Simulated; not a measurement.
# KI, a composed functional: a self-consistent calculation at fixed positions

Program: an electronic-structure code (development build), plane waves with its own PAW datasets. The cell is a known structure type with other elements put in, at an estimated volume. It was generated, and needn't be a real material.

## Input

Lengths are in Å, energies in eV and positions fractional. Keys for the starting density, mixing and convergence are left out.

```yaml
crystal:
  lattice:
    - [0.0, 3.188753, 3.188753]
    - [3.188753, 0.0, 3.188753]
    - [3.188753, 3.188753, 0.0]
  atoms:
    - { symbol: K, position: [0.5, 0.5, 0.5] }
    - { symbol: I, position: [0.0, 0.0, 0.0] }
kpoints:
  mp_grid: { grid: [3, 3, 3], shift: [0, 0, 0] }
magnetization:
  spin_polarized: false
scf:
  occupations: { method: fermi_dirac }
hamiltonian:
  pseudopotentials: { kind: paw }
  xc:
    exchange: pbe
    correlation: pbe
    exx: { coeff: 0.484, omega: 0.193 }
basis:
  ecutwfc: 420
```

## Result

The hybrid ran on the mesh above. Its free energy and density were then corrected to a 5×5×5 mesh, by adding the change that a PBE run showed between the two meshes.

- Free energy: -9064.3965 eV per cell, -4532.1982 eV per atom (its zero depends on the PAW datasets)
- Valence electrons: 26
- k-points at the start of the run: 4
- Spin: not polarised

Electrons near each atom are the smooth valence density's integral over a sphere (radii in Å: K 1.40, I 1.40). The spheres may overlap, only waves up to 11 Å⁻¹ are summed, and the values aren't ionic charges.

| Atom | Electrons |
|---|---|
| K 1 | 7.91 |
| I 2 | 15.25 |

Long-wave Fourier components of the smooth valence density, as its integral over the cell times exp(-iG·r), in electrons:

| h k l | d, Å | Re | Im |
|---|---|---|---|
| 0 1 0 | 3.682 | 5.98 | 0.00 |
| 1 0 0 | 3.682 | 5.98 | 0.00 |
| 1 1 1 | 3.682 | 5.98 | 0.00 |
| 0 0 1 | 3.682 | 5.98 | 0.00 |
| 1 1 0 | 3.189 | 16.0 | 0.00 |
| 0 1 1 | 3.189 | 16.0 | 0.00 |
| 1 0 1 | 3.189 | 16.0 | 0.00 |
| 1 -1 0 | 2.255 | 11.1 | 0.00 |
| 1 2 1 | 2.255 | 11.1 | 0.00 |
| 2 1 1 | 2.255 | 11.1 | 0.00 |
| 0 1 -1 | 2.255 | 11.1 | 0.00 |
| 1 0 -1 | 2.255 | 11.1 | 0.00 |
| 1 1 2 | 2.255 | 11.1 | 0.00 |
| 0 2 1 | 1.923 | 3.35 | 0.00 |

This state isn't known to be the ground state.
